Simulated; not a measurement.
# W2Li2S8Ni, r2SCAN: a self-consistent calculation at fixed positions

Program: an electronic-structure code (development build), plane waves with its own PAW datasets. The cell is a known structure type with other elements put in, then strained and with its atoms displaced. It was generated, and needn't be a real material.

## Input

Lengths are in Å, energies in eV and positions fractional. Keys for the starting density, mixing and convergence are left out.

```yaml
crystal:
  lattice:
    - [5.983362, -0.010661, -0.002909]
    - [-2.946349, 6.185677, 0.002446]
    - [0.175968, 2.671761, 6.603709]
  atoms:
    - { symbol: W, position: [0.258372, 0.533431, 0.675763] }
    - { symbol: W, position: [0.742163, 0.467531, 0.338417] }
    - { symbol: Li, position: [0.029357, 0.075904, 0.255996] }
    - { symbol: Li, position: [0.970579, 0.921596, 0.741484] }
    - { symbol: S, position: [0.980696, 0.2392, 0.918419] }
    - { symbol: S, position: [0.022698, 0.754323, 0.081183] }
    - { symbol: S, position: [0.507799, 0.743786, 0.816674] }
    - { symbol: S, position: [0.481083, 0.249601, 0.18197] }
    - { symbol: S, position: [0.555241, 0.717634, 0.328683] }
    - { symbol: S, position: [0.448044, 0.285313, 0.67081] }
    - { symbol: S, position: [0.038942, 0.724523, 0.551377] }
    - { symbol: S, position: [0.969978, 0.271272, 0.447924] }
    - { symbol: Ni, position: [0.485173, 0.994411, 0.003584] }
kpoints:
  mp_grid: { grid: [4, 3, 3], shift: [0.5, 0.5, 0.5] }
magnetization:
  spin_polarized: false
scf:
  occupations: { method: fermi_dirac }
  lower_state_search: "off"
hamiltonian:
  pseudopotentials: { kind: paw }
  xc: r2scan
basis:
  ecutwfc: 500
```

## Result

- Free energy: -34303.5874 eV per cell, -2638.7375 eV per atom (its zero depends on the PAW datasets)
- Energy extrapolated to zero smearing: -34303.4874 eV per cell
- Valence electrons: 100
- k-points at the start of the run: 18
- Spin: not polarised

Electrons near each atom are the smooth valence density's integral over a sphere (radii in Å: W 1.40, Li 1.40, S 1.32, Ni 1.38). The spheres may overlap, only waves up to 11 Å⁻¹ are summed, and the values aren't ionic charges.

| Atom | Electrons |
|---|---|
| W 1 | 12.89 |
| W 2 | 12.67 |
| Li 3 | 2.93 |
| Li 4 | 2.87 |
| S 5 | 5.56 |
| S 6 | 5.53 |
| S 7 | 5.53 |
| S 8 | 5.38 |
| S 9 | 5.37 |
| S 10 | 5.39 |
| S 11 | 5.48 |
| S 12 | 5.43 |
| Ni 13 | 17.17 |

Long-wave Fourier components of the smooth valence density, as its integral over the cell times exp(-iG·r), in electrons:

| h k l | d, Å | Re | Im |
|---|---|---|---|
| 0 0 1 | 6.603 | 3.42 | 0.12 |
| 0 1 0 | 5.729 | -4.70 | 0.65 |
| 0 1 1 | 5.458 | 24.0 | -0.38 |
| 1 -1 0 | 5.310 | -13.4 | -0.80 |
| 1 0 0 | 5.295 | -12.2 | -2.11 |
| 1 0 1 | 4.588 | 3.32 | -2.05 |
| 1 -1 -1 | 4.488 | 5.20 | -0.40 |
| 1 -1 1 | 3.859 | -30.2 | -0.13 |
| 1 0 -1 | 3.788 | -31.0 | -2.34 |
| 0 1 -1 | 3.695 | 28.9 | 1.49 |
| 0 1 2 | 3.481 | 22.3 | -1.21 |
| 1 1 1 | 3.355 | -30.3 | -0.24 |
| 1 -2 -1 | 3.323 | -28.8 | -1.45 |
| 0 0 2 | 3.302 | 2.47 | 0.00 |

This state isn't known to be the ground state.
